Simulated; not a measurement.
# Cl4Os, r2SCANh: a self-consistent calculation at fixed positions

Program: an electronic-structure code (development build), plane waves with its own PAW datasets. The cell matches entry 4343760 of the Crystallography Open Database, at 0.977 times its volume per atom.

## Input

Lengths are in Å, energies in eV and positions fractional. Keys for the starting density, mixing and convergence are left out.

```yaml
crystal:
  lattice:
    - [3.934205, 4.131188, 0.0]
    - [3.934205, -4.131188, 0.0]
    - [0.0, 0.0, -3.532796]
  atoms:
    - { symbol: Cl, position: [0.1894, 0.8106, 0.5] }
    - { symbol: Cl, position: [0.8106, 0.1894, 0.5] }
    - { symbol: Os, position: [0.0, 0.0, 0.0], spin: 2.0 }
    - { symbol: Cl, position: [0.2852, 0.2852, 0.0] }
    - { symbol: Cl, position: [0.7148, 0.7148, 0.0] }
kpoints:
  mp_grid: { grid: [2, 2, 3], shift: [0, 0, 0] }
magnetization:
  spin_polarized: true
scf:
  occupations: { method: gaussian, width: 0.0256 }
hamiltonian:
  pseudopotentials: { kind: paw }
  xc: r2scanh
basis:
  ecutwfc: 500
```

## Result

The hybrid ran on the mesh above. Its free energy and density were then corrected to a 3×3×5 mesh, by adding the change that an r2SCAN run showed between the two meshes.

- Free energy: -15732.9110 eV per cell, -3146.5822 eV per atom (its zero depends on the PAW datasets)
- Valence electrons: 44
- k-points at the start of the run: 6
- Spin: collinear
- Total spin moment of the cell: about 2.0 μB

Electrons near each atom are the smooth valence density's integral over a sphere (radii in Å: Cl 1.28, Os 1.40). The spheres may overlap, only waves up to 11 Å⁻¹ are summed, and the values aren't ionic charges. The spin moments are the program's own, from other spheres that don't overlap.

| Atom | Electrons | Spin moment, μB |
|---|---|---|
| Cl 1 | 6.32 | 0.03 |
| Cl 2 | 6.32 | 0.03 |
| Os 3 | 14.96 | 1.09 |
| Cl 4 | 6.28 | 0.17 |
| Cl 5 | 6.28 | 0.17 |

Long-wave Fourier components of the smooth valence density, as its integral over the cell times exp(-iG·r), in electrons:

| h k l | d, Å | Re | Im |
|---|---|---|---|
| 0 1 0 | 5.698 | 15.0 | 0.00 |
| 1 0 0 | 5.698 | 15.0 | 0.00 |
| 1 -1 0 | 4.131 | 14.2 | 0.00 |
| 1 1 0 | 3.934 | 11.7 | 0.00 |
| 0 0 1 | 3.533 | 10.2 | 0.00 |
| 0 1 1 | 3.002 | 4.90 | 0.00 |
| 0 1 -1 | 3.002 | 4.90 | 0.00 |
| 1 0 1 | 3.002 | 4.90 | 0.00 |
| 1 0 -1 | 3.002 | 4.90 | 0.00 |
| 0 2 0 | 2.849 | -1.89 | 0.00 |
| 2 0 0 | 2.849 | -1.89 | 0.00 |
| 1 -1 1 | 2.685 | 17.9 | 0.00 |
| 1 -1 -1 | 2.685 | 17.9 | 0.00 |
| 1 1 1 | 2.629 | -2.95 | 0.00 |

This state isn't known to be the ground state.
